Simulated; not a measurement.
# Cd2Ca2Pb2, r2SCAN: a self-consistent calculation at fixed positions

Program: an electronic-structure code (development build), plane waves with its own PAW datasets. The cell is a known structure type with other elements put in, then strained and with its atoms displaced. It was generated, and needn't be a real material.

## Input

Lengths are in Å, energies in eV and positions fractional. Keys for the starting density, mixing and convergence are left out.

```yaml
crystal:
  lattice:
    - [4.886111, 0.021781, -0.028368]
    - [-2.424192, 4.199209, -0.055118]
    - [-0.042573, -0.120091, 7.230152]
  atoms:
    - { symbol: Cd, position: [0.330444, 0.65177, 0.259234] }
    - { symbol: Cd, position: [0.688736, 0.33444, 0.750293] }
    - { symbol: Ca, position: [0.00334, 0.990725, 0.991184] }
    - { symbol: Ca, position: [0.991801, 0.001455, 0.477227] }
    - { symbol: Pb, position: [0.324623, 0.689683, 0.747292] }
    - { symbol: Pb, position: [0.606327, 0.281762, 0.238373] }
kpoints:
  mp_grid: { grid: [4, 4, 3], shift: [0.5, 0.5, 0.0] }
magnetization:
  spin_polarized: false
scf:
  occupations: { method: fermi_dirac }
  lower_state_search: "off"
hamiltonian:
  pseudopotentials: { kind: paw }
  xc: r2scan
basis:
  ecutwfc: 500
```

## Result

- Free energy: -44023.3221 eV per cell, -7337.2203 eV per atom (its zero depends on the PAW datasets)
- Energy extrapolated to zero smearing: -44023.2991 eV per cell
- Valence electrons: 88
- k-points at the start of the run: 24
- Spin: not polarised

Electrons near each atom are the smooth valence density's integral over a sphere (radii in Å: Cd 1.40, Ca 1.40, Pb 1.40). The spheres may overlap, only waves up to 11 Å⁻¹ are summed, and the values aren't ionic charges.

| Atom | Electrons |
|---|---|
| Cd 1 | 18.89 |
| Cd 2 | 18.87 |
| Ca 3 | 8.47 |
| Ca 4 | 8.46 |
| Pb 5 | 12.26 |
| Pb 6 | 12.29 |

Long-wave Fourier components of the smooth valence density, as the integral over the cell of the density times exp(-iG·r), in electrons:

| h k l | d, Å | Re | Im |
|---|---|---|---|
| 0 0 1 | 7.227 | -0.27 | -0.69 |
| 1 0 0 | 4.241 | -12.2 | -1.71 |
| 1 -1 0 | 4.210 | -13.9 | 0.17 |
| 0 1 0 | 4.208 | -9.10 | -0.94 |
| 1 0 -1 | 3.701 | 13.5 | -3.20 |
| 0 1 -1 | 3.690 | -7.53 | -0.06 |
| 1 -1 1 | 3.648 | 11.0 | -7.57 |
| 1 -1 -1 | 3.627 | -10.6 | 2.68 |
| 1 0 1 | 3.616 | -13.5 | 4.89 |
| 0 0 2 | 3.613 | -35.1 | 2.74 |
| 0 1 1 | 3.586 | 8.53 | -2.11 |
| 1 0 -2 | 2.787 | 28.0 | -0.89 |
| 0 1 -2 | 2.787 | 29.9 | -0.25 |
| 1 -1 2 | 2.751 | 28.7 | 1.47 |

This state isn't known to be the ground state.
